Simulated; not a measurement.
# Pr4Au4Ge4, PBEsol: a self-consistent calculation at fixed positions

Program: an electronic-structure code (development build), plane waves with its own PAW datasets. The cell is a known structure type with other elements put in, at an estimated volume. It was generated, and needn't be a real material.

## Input

Lengths are in Å, energies in eV and positions fractional. Keys for the starting density, mixing and convergence are left out.

```yaml
crystal:
  lattice:
    - [7.339689, 0.0, 0.0]
    - [0.0, 4.595284, 0.0]
    - [0.0, 0.0, 7.834566]
  atoms:
    - { symbol: Pr, position: [0.0, 0.25, 0.7] }
    - { symbol: Pr, position: [0.5, 0.75, 0.2] }
    - { symbol: Pr, position: [0.5, 0.25, 0.8] }
    - { symbol: Pr, position: [0.0, 0.75, 0.3] }
    - { symbol: Au, position: [0.199, 0.25, 0.09] }
    - { symbol: Au, position: [0.301, 0.75, 0.59] }
    - { symbol: Au, position: [0.699, 0.25, 0.41] }
    - { symbol: Au, position: [0.801, 0.75, 0.91] }
    - { symbol: Ge, position: [0.301, 0.25, 0.41] }
    - { symbol: Ge, position: [0.199, 0.75, 0.91] }
    - { symbol: Ge, position: [0.801, 0.25, 0.09] }
    - { symbol: Ge, position: [0.699, 0.75, 0.59] }
kpoints:
  mp_grid: { grid: [3, 4, 3], shift: [0.5, 0.5, 0.5] }
magnetization:
  spin_polarized: false
scf:
  occupations: { method: fermi_dirac }
  lower_state_search: "off"
hamiltonian:
  pseudopotentials: { kind: paw }
  xc: pbesol
basis:
  ecutwfc: 420
```

## Result

- Free energy: -96416.0216 eV per cell, -8034.6685 eV per atom (its zero depends on the PAW datasets)
- Energy extrapolated to zero smearing: -96415.0857 eV per cell
- Valence electrons: 184
- k-points at the start of the run: 8
- Spin: not polarised

Electrons near each atom are the smooth valence density's integral over a sphere (radii in Å: Pr 1.40, Au 1.40, Ge 1.40). The spheres may overlap, only waves up to 11 Å⁻¹ are summed, and the values aren't ionic charges.

| Atom | Electrons |
|---|---|
| Pr 1 | 10.40 |
| Pr 2 | 10.40 |
| Pr 3 | 10.40 |
| Pr 4 | 10.40 |
| Au 5 | 17.95 |
| Au 6 | 17.95 |
| Au 7 | 17.95 |
| Au 8 | 17.95 |
| Ge 9 | 12.95 |
| Ge 10 | 12.95 |
| Ge 11 | 12.95 |
| Ge 12 | 12.95 |

Long-wave Fourier components of the smooth valence density, as the integral over the cell of the density times exp(-iG·r), in electrons:

| h k l | d, Å | Re | Im |
|---|---|---|---|
| 1 0 1 | 5.356 | 18.3 | 0.00 |
| 1 0 -1 | 5.356 | 18.3 | 0.00 |
| 0 1 1 | 3.964 | -25.1 | 0.00 |
| 0 1 -1 | 3.964 | 25.1 | 0.00 |
| 0 0 2 | 3.917 | 18.2 | 0.00 |
| 2 0 0 | 3.670 | -49.4 | 0.00 |
| 1 1 1 | 3.488 | -8.59 | 0.00 |
| 1 1 -1 | 3.488 | -8.59 | 0.00 |
| 1 -1 1 | 3.488 | 8.59 | 0.00 |
| 1 -1 -1 | 3.488 | 8.59 | 0.00 |
| 1 0 2 | 3.456 | -9.09 | 0.00 |
| 1 0 -2 | 3.456 | 9.09 | 0.00 |
| 2 0 1 | 3.323 | -3.13 | 0.00 |
| 2 0 -1 | 3.323 | 3.13 | 0.00 |

This state isn't known to be the ground state. Spin polarisation was switched off, and a magnetic state may lie much lower.
